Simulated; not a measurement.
# Al11Co4, PBEsol: a self-consistent calculation at fixed positions

Program: an electronic-structure code (development build), plane waves with its own PAW datasets. The cell is a known structure type with other elements put in, then strained and with its atoms displaced. It was generated, and needn't be a real material.

## Input

Lengths are in Å, energies in eV and positions fractional. Keys for the starting density, mixing and convergence are left out.

```yaml
crystal:
  lattice:
    - [5.013713, 0.05365, -0.165416]
    - [-2.1829, 8.312252, 0.053644]
    - [-1.066346, -0.204809, 4.957411]
  atoms:
    - { symbol: Al, position: [0.672852, 0.359158, 0.20457] }
    - { symbol: Al, position: [0.313979, 0.646249, 0.810944] }
    - { symbol: Al, position: [0.976694, 0.000344, 0.014552] }
    - { symbol: Al, position: [0.910991, 0.118222, 0.486107] }
    - { symbol: Al, position: [0.115167, 0.868531, 0.518353] }
    - { symbol: Co, position: [0.893246, 0.395417, 0.697333] }
    - { symbol: Co, position: [0.191084, 0.607191, 0.338568] }
    - { symbol: Al, position: [0.197015, 0.314266, 0.049726] }
    - { symbol: Al, position: [0.831787, 0.688347, 0.928539] }
    - { symbol: Al, position: [0.544622, 0.122365, 0.851273] }
    - { symbol: Al, position: [0.470057, 0.868395, 0.151746] }
    - { symbol: Co, position: [0.368648, 0.126134, 0.329438] }
    - { symbol: Co, position: [0.628545, 0.870535, 0.676989] }
    - { symbol: Al, position: [0.323286, 0.360585, 0.56662] }
    - { symbol: Al, position: [0.68861, 0.643787, 0.440349] }
kpoints:
  mp_grid: { grid: [4, 2, 4], shift: [0.5, 0.0, 0.5] }
magnetization:
  spin_polarized: false
scf:
  occupations: { method: fermi_dirac }
  lower_state_search: "off"
hamiltonian:
  pseudopotentials: { kind: paw }
  xc: pbesol
basis:
  ecutwfc: 420
```

## Result

- Free energy: -26144.6878 eV per cell, -1742.9792 eV per atom (its zero depends on the PAW datasets)
- Energy extrapolated to zero smearing: -26144.5736 eV per cell
- Valence electrons: 101
- k-points at the start of the run: 16
- Spin: not polarised

Electrons near each atom are the smooth valence density's integral over a sphere (radii in Å: Al 1.40, Co 1.39). The spheres may overlap, only waves up to 11 Å⁻¹ are summed, and the values aren't ionic charges.

| Atom | Electrons |
|---|---|
| Al 1 | 2.41 |
| Al 2 | 2.55 |
| Al 3 | 2.68 |
| Al 4 | 2.36 |
| Al 5 | 2.41 |
| Co 6 | 16.84 |
| Co 7 | 16.85 |
| Al 8 | 2.64 |
| Al 9 | 2.49 |
| Al 10 | 2.29 |
| Al 11 | 2.36 |
| Co 12 | 17.20 |
| Co 13 | 17.29 |
| Al 14 | 2.47 |
| Al 15 | 2.52 |

Long-wave Fourier components of the smooth valence density, as its integral over the cell times exp(-iG·r), in electrons:

| h k l | d, Å | Re | Im |
|---|---|---|---|
| 0 1 0 | 8.328 | -1.72 | 0.79 |
| 0 0 1 | 4.919 | -25.4 | 1.86 |
| 1 0 0 | 4.717 | -3.69 | -4.84 |
| 1 -1 0 | 4.621 | -23.1 | 7.39 |
| 0 1 -1 | 4.314 | 4.40 | -0.32 |
| 0 2 0 | 4.164 | 4.06 | -0.07 |
| 0 1 1 | 4.161 | -2.18 | -3.07 |
| 1 0 -1 | 3.918 | 38.3 | -1.30 |
| 1 -1 -1 | 3.806 | 28.3 | 0.32 |
| 1 1 0 | 3.730 | -26.1 | -0.35 |
| 1 -2 0 | 3.591 | 43.3 | -5.83 |
| 1 1 -1 | 3.332 | -11.1 | 4.95 |
| 0 2 -1 | 3.245 | 42.0 | 3.09 |
| 1 -2 -1 | 3.135 | -12.7 | 3.12 |

This state isn't known to be the ground state.
